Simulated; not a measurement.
# BiTl3V2O7, PBEsol: a self-consistent calculation at fixed positions

Program: an electronic-structure code (development build), plane waves with its own PAW datasets. The cell is a crystal's, with a point defect. It was generated, and needn't be a real material.

## Input

Lengths are in Å, energies in eV and positions fractional. Keys for the starting density, mixing and convergence are left out.

```yaml
crystal:
  lattice:
    - [3.19132, 5.421785, 0.09809]
    - [-2.832517, 5.21463, 0.07354]
    - [0.031963, 0.129014, 7.615663]
  atoms:
    - { symbol: Bi, position: [0.322148, 0.350197, 0.583247] }
    - { symbol: Tl, position: [0.678615, 0.65229, 0.428357] }
    - { symbol: Tl, position: [0.347353, 0.331932, 0.082334] }
    - { symbol: Tl, position: [0.677159, 0.665585, 0.912335] }
    - { symbol: V, position: [0.991591, 0.999555, 0.256812] }
    - { symbol: V, position: [0.997831, 0.000577, 0.735093] }
    - { symbol: O, position: [0.004994, 0.992533, 0.486929] }
    - { symbol: O, position: [0.148145, 0.673217, 0.790017] }
    - { symbol: O, position: [0.141214, 0.181821, 0.80308] }
    - { symbol: O, position: [0.6901, 0.13545, 0.798903] }
    - { symbol: O, position: [0.836192, 0.316445, 0.195659] }
    - { symbol: O, position: [0.32034, 0.824034, 0.201822] }
    - { symbol: O, position: [0.844608, 0.839668, 0.197963] }
kpoints:
  mp_grid: { grid: [4, 4, 3], shift: [0.5, 0.5, 0.0] }
magnetization:
  spin_polarized: false
scf:
  occupations: { method: gaussian, width: 0.2523 }
  lower_state_search: "off"
hamiltonian:
  pseudopotentials: { kind: paw }
  xc: pbesol
basis:
  ecutwfc: 420
```

## Result

- Free energy: -55827.1760 eV per cell, -4294.3982 eV per atom (its zero depends on the PAW datasets)
- Energy extrapolated to zero smearing: -55827.0977 eV per cell
- Valence electrons: 122
- k-points at the start of the run: 24
- Spin: not polarised

Electrons near each atom are the smooth valence density's integral over a sphere (radii in Å: Bi 1.40, Tl 1.40, V 1.40, O 0.95). The spheres may overlap, only waves up to 11 Å⁻¹ are summed, and the values aren't ionic charges.

| Atom | Electrons |
|---|---|
| Bi 1 | 12.59 |
| Tl 2 | 11.14 |
| Tl 3 | 11.10 |
| Tl 4 | 11.11 |
| V 5 | 14.55 |
| V 6 | 13.98 |
| O 7 | 5.69 |
| O 8 | 5.66 |
| O 9 | 5.56 |
| O 10 | 5.60 |
| O 11 | 5.67 |
| O 12 | 5.55 |
| O 13 | 5.63 |

Long-wave Fourier components of the smooth valence density, as its integral over the cell times exp(-iG·r), in electrons:

| h k l | d, Å | Re | Im |
|---|---|---|---|
| 0 0 1 | 7.612 | 1.25 | 1.46 |
| 1 0 0 | 5.391 | 15.5 | 0.87 |
| 1 1 0 | 5.307 | 13.4 | 3.86 |
| 0 1 0 | 5.086 | 10.7 | -0.50 |
| 1 0 1 | 4.447 | 2.99 | 2.46 |
| 1 1 1 | 4.422 | -11.8 | -3.68 |
| 1 0 -1 | 4.354 | -12.3 | 1.27 |
| 1 1 -1 | 4.288 | 3.27 | 3.07 |
| 0 1 1 | 4.249 | 5.09 | -1.65 |
| 0 1 -1 | 4.210 | -9.64 | 1.03 |
| 0 0 2 | 3.806 | -19.9 | -2.35 |
| 2 1 0 | 3.144 | 41.9 | -0.73 |
| 1 0 2 | 3.143 | -43.5 | 0.96 |
| 1 1 2 | 3.142 | -5.95 | -2.99 |

This state isn't known to be the ground state.
